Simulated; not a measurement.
# Br4Zn8N4, PBE: a self-consistent calculation at fixed positions

Program: an electronic-structure code (development build), plane waves with its own PAW datasets. The cell matches entry 4003882 of the Crystallography Open Database, at 1.024 times its volume per atom.

## Input

Lengths are in Å, energies in eV and positions fractional. Keys for the starting density, mixing and convergence are left out.

```yaml
crystal:
  lattice:
    - [6.271293, 0.0, 0.0]
    - [0.0, 7.710606, 0.0]
    - [0.0, 0.0, 6.142279]
  atoms:
    - { symbol: Br, position: [0.41911, 0.37961, 0.37573] }
    - { symbol: Br, position: [0.58089, 0.62039, 0.87573] }
    - { symbol: Br, position: [0.08089, 0.87961, 0.87573] }
    - { symbol: Br, position: [0.91911, 0.12039, 0.37573] }
    - { symbol: Zn, position: [0.63142, 0.68223, 0.344] }
    - { symbol: Zn, position: [0.36858, 0.31777, 0.844] }
    - { symbol: Zn, position: [0.86858, 0.18223, 0.844] }
    - { symbol: Zn, position: [0.13142, 0.81777, 0.344] }
    - { symbol: Zn, position: [0.482, 0.96882, 0.6555] }
    - { symbol: Zn, position: [0.518, 0.03118, 0.1555] }
    - { symbol: Zn, position: [0.018, 0.46882, 0.1555] }
    - { symbol: Zn, position: [0.982, 0.53118, 0.6555] }
    - { symbol: "N", position: [0.432, 0.8735, 0.3745] }
    - { symbol: "N", position: [0.568, 0.1265, 0.8745] }
    - { symbol: "N", position: [0.068, 0.3735, 0.8745] }
    - { symbol: "N", position: [0.932, 0.6265, 0.3745] }
kpoints:
  mp_grid: { grid: [3, 3, 3], shift: [0.0, 0.5, 0.0] }
magnetization:
  spin_polarized: false
scf:
  occupations: { method: fermi_dirac }
  lower_state_search: "off"
hamiltonian:
  pseudopotentials: { kind: paw }
  xc: pbe
basis:
  ecutwfc: 420
```

## Result

- Free energy: -39226.9429 eV per cell, -2451.6839 eV per atom (its zero depends on the PAW datasets)
- Energy extrapolated to zero smearing: -39226.9429 eV per cell
- Valence electrons: 144
- k-points at the start of the run: 8
- Spin: not polarised

Electrons near each atom are the smooth valence density's integral over a sphere (radii in Å: Br 1.40, Zn 1.40, N 1.02). The spheres may overlap, only waves up to 11 Å⁻¹ are summed, and the values aren't ionic charges.

| Atom | Electrons |
|---|---|
| Br 1 | 6.06 |
| Br 2 | 6.06 |
| Br 3 | 6.06 |
| Br 4 | 6.06 |
| Zn 5 | 11.50 |
| Zn 6 | 11.50 |
| Zn 7 | 11.50 |
| Zn 8 | 11.50 |
| Zn 9 | 11.63 |
| Zn 10 | 11.63 |
| Zn 11 | 11.63 |
| Zn 12 | 11.63 |
| N 13 | 4.94 |
| N 14 | 4.94 |
| N 15 | 4.94 |
| N 16 | 4.94 |

Long-wave Fourier components of the smooth valence density, as its integral over the cell times exp(-iG·r), in electrons:

| h k l | d, Å | Re | Im |
|---|---|---|---|
| 1 1 0 | 4.865 | -26.7 | 0.00 |
| 1 -1 0 | 4.865 | -26.7 | 0.00 |
| 0 1 1 | 4.804 | 23.4 | -24.1 |
| 0 1 -1 | 4.804 | -23.4 | -24.1 |
| 0 2 0 | 3.855 | 10.6 | 0.00 |
| 1 1 1 | 3.814 | -5.30 | 7.85 |
| 1 1 -1 | 3.814 | 5.30 | 7.85 |
| 1 -1 1 | 3.814 | -5.30 | 7.85 |
| 1 -1 -1 | 3.814 | 5.30 | 7.85 |
| 1 2 0 | 3.284 | 33.7 | 0.00 |
| 1 -2 0 | 3.284 | -33.7 | 0.00 |
| 2 0 0 | 3.136 | 46.7 | 0.00 |
| 0 0 2 | 3.071 | -25.5 | 26.4 |
| 2 1 0 | 2.905 | 27.3 | 0.00 |

This state isn't known to be the ground state.
